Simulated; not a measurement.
# SO4Cr, HSE06: a self-consistent calculation at fixed positions

Program: an electronic-structure code (development build), plane waves with its own PAW datasets. The cell is a known structure type with other elements put in, at an estimated volume. It was generated, and needn't be a real material.

## Input

Lengths are in Å, energies in eV and positions fractional. Keys for the starting density, mixing and convergence are left out.

```yaml
crystal:
  lattice:
    - [0.0, 3.502634, 3.502634]
    - [3.502634, 0.0, 3.502634]
    - [3.502634, 3.502634, 0.0]
  atoms:
    - { symbol: S, position: [0.0, 0.0, 0.0] }
    - { symbol: O, position: [0.88, 0.88, 0.88] }
    - { symbol: O, position: [0.88, 0.88, 0.36] }
    - { symbol: O, position: [0.36, 0.88, 0.88] }
    - { symbol: O, position: [0.88, 0.36, 0.88] }
    - { symbol: Cr, position: [0.75, 0.75, 0.75], spin: 3.0 }
kpoints:
  mp_grid: { grid: [5, 5, 5], shift: [0, 0, 0] }
magnetization:
  spin_polarized: true
scf:
  occupations: { method: fermi_dirac }
hamiltonian:
  pseudopotentials: { kind: paw }
  xc: hse06
basis:
  ecutwfc: 420
```

## Result

- Free energy: -6537.4142 eV per cell, -1089.5690 eV per atom (its zero depends on the PAW datasets)
- Energy extrapolated to zero smearing: -6537.3836 eV per cell
- Valence electrons: 44
- k-points at the start of the run: 10
- Spin: collinear
- Total spin moment of the cell: about 4.0 μB

Electrons near each atom are the smooth valence density's integral over a sphere (radii in Å: S 1.32, O 0.95, Cr 1.40). The spheres may overlap, only waves up to 11 Å⁻¹ are summed, and the values aren't ionic charges. The spin moments are the program's own, from other spheres that don't overlap.

| Atom | Electrons | Spin moment, μB |
|---|---|---|
| S 1 | 10.64 | 0.12 |
| O 2 | 6.30 | 0.04 |
| O 3 | 6.30 | 0.04 |
| O 4 | 6.30 | 0.04 |
| O 5 | 6.30 | 0.04 |
| Cr 6 | 18.26 | 2.15 |

Long-wave Fourier components of the smooth valence density, as its integral over the cell times exp(-iG·r), in electrons:

| h k l | d, Å | Re | Im |
|---|---|---|---|
| 0 0 1 | 4.045 | 11.4 | 17.6 |
| 0 1 0 | 4.045 | 11.4 | 17.6 |
| 1 0 0 | 4.045 | 11.4 | 17.6 |
| 1 1 1 | 4.045 | 11.4 | -17.6 |
| 0 1 1 | 3.503 | -6.17 | 0.00 |
| 1 0 1 | 3.503 | -6.17 | 0.00 |
| 1 1 0 | 3.503 | -6.17 | 0.00 |
| 0 1 -1 | 2.477 | 9.76 | 0.00 |
| 1 0 -1 | 2.477 | 9.76 | 0.00 |
| 1 1 2 | 2.477 | 9.76 | 0.00 |
| 1 -1 0 | 2.477 | 9.76 | 0.00 |
| 1 2 1 | 2.477 | 9.76 | 0.00 |
| 2 1 1 | 2.477 | 9.76 | 0.00 |
| 1 1 -1 | 2.112 | -3.55 | 2.33 |

This state isn't known to be the ground state. A hybrid can settle in a wrong state on a partly filled d or f shell, so these values are doubtful.
